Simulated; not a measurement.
# Rh3BTb, r2SCAN: a self-consistent calculation at fixed positions

Program: an electronic-structure code (development build), plane waves with its own PAW datasets. The cell matches entry 1511315 of the Crystallography Open Database, at 0.994 times its volume per atom.

## Input

Lengths are in Å, energies in eV and positions fractional. Keys for the starting density, mixing and convergence are left out.

```yaml
crystal:
  lattice:
    - [4.16627366, 0.0, 0.0]
    - [0.0, 4.16627366, 0.0]
    - [0.0, 0.0, 4.16627366]
  atoms:
    - { symbol: Rh, position: [0.0, 0.5, 0.5] }
    - { symbol: Rh, position: [0.5, 0.0, 0.5] }
    - { symbol: Rh, position: [0.5, 0.5, 0.0] }
    - { symbol: B, position: [0.5, 0.5, 0.5] }
    - { symbol: Tb, position: [0.0, 0.0, 0.0] }
kpoints:
  mp_grid: { grid: [4, 4, 4], shift: [0.0, 0.0, 0.0] }
magnetization:
  spin_polarized: false
scf:
  occupations: { method: fermi_dirac }
  lower_state_search: standard
hamiltonian:
  pseudopotentials: { kind: paw }
  xc: r2scan
basis:
  ecutwfc: 500
```

## Result

- Free energy: -29357.5612 eV per cell, -5871.5122 eV per atom (its zero depends on the PAW datasets)
- Energy extrapolated to zero smearing: -29357.5211 eV per cell
- Valence electrons: 73
- k-points at the start of the run: 36 (the crystal's symmetry wasn't imposed)
- Spin: not polarised

Electrons near each atom are the smooth valence density's integral over a sphere (radii in Å: Rh 1.40, B 1.15, Tb 1.40). The spheres may overlap, only waves up to 11 Å⁻¹ are summed, and the values aren't ionic charges.

| Atom | Electrons |
|---|---|
| Rh 1 | 16.53 |
| Rh 2 | 16.53 |
| Rh 3 | 16.53 |
| B 4 | 3.47 |
| Tb 5 | 16.92 |

Long-wave Fourier components of the smooth valence density, as its integral over the cell times exp(-iG·r), in electrons:

| h k l | d, Å | Re | Im |
|---|---|---|---|
| 0 0 1 | 4.166 | -0.99 | 0.00 |
| 0 1 0 | 4.166 | -0.99 | 0.00 |
| 1 0 0 | 4.166 | -0.99 | 0.00 |
| 0 1 1 | 2.946 | 2.11 | 0.00 |
| 0 1 -1 | 2.946 | 2.11 | 0.00 |
| 1 0 1 | 2.946 | 2.11 | 0.00 |
| 1 0 -1 | 2.946 | 2.11 | 0.00 |
| 1 1 0 | 2.946 | 2.11 | 0.00 |
| 1 -1 0 | 2.946 | 2.11 | 0.00 |
| 1 1 1 | 2.405 | 34.3 | 0.00 |
| 1 1 -1 | 2.405 | 34.3 | 0.00 |
| 1 -1 1 | 2.405 | 34.3 | 0.00 |
| 1 -1 -1 | 2.405 | 34.3 | 0.00 |
| 0 0 2 | 2.083 | 29.8 | 0.00 |

This state isn't known to be the ground state.
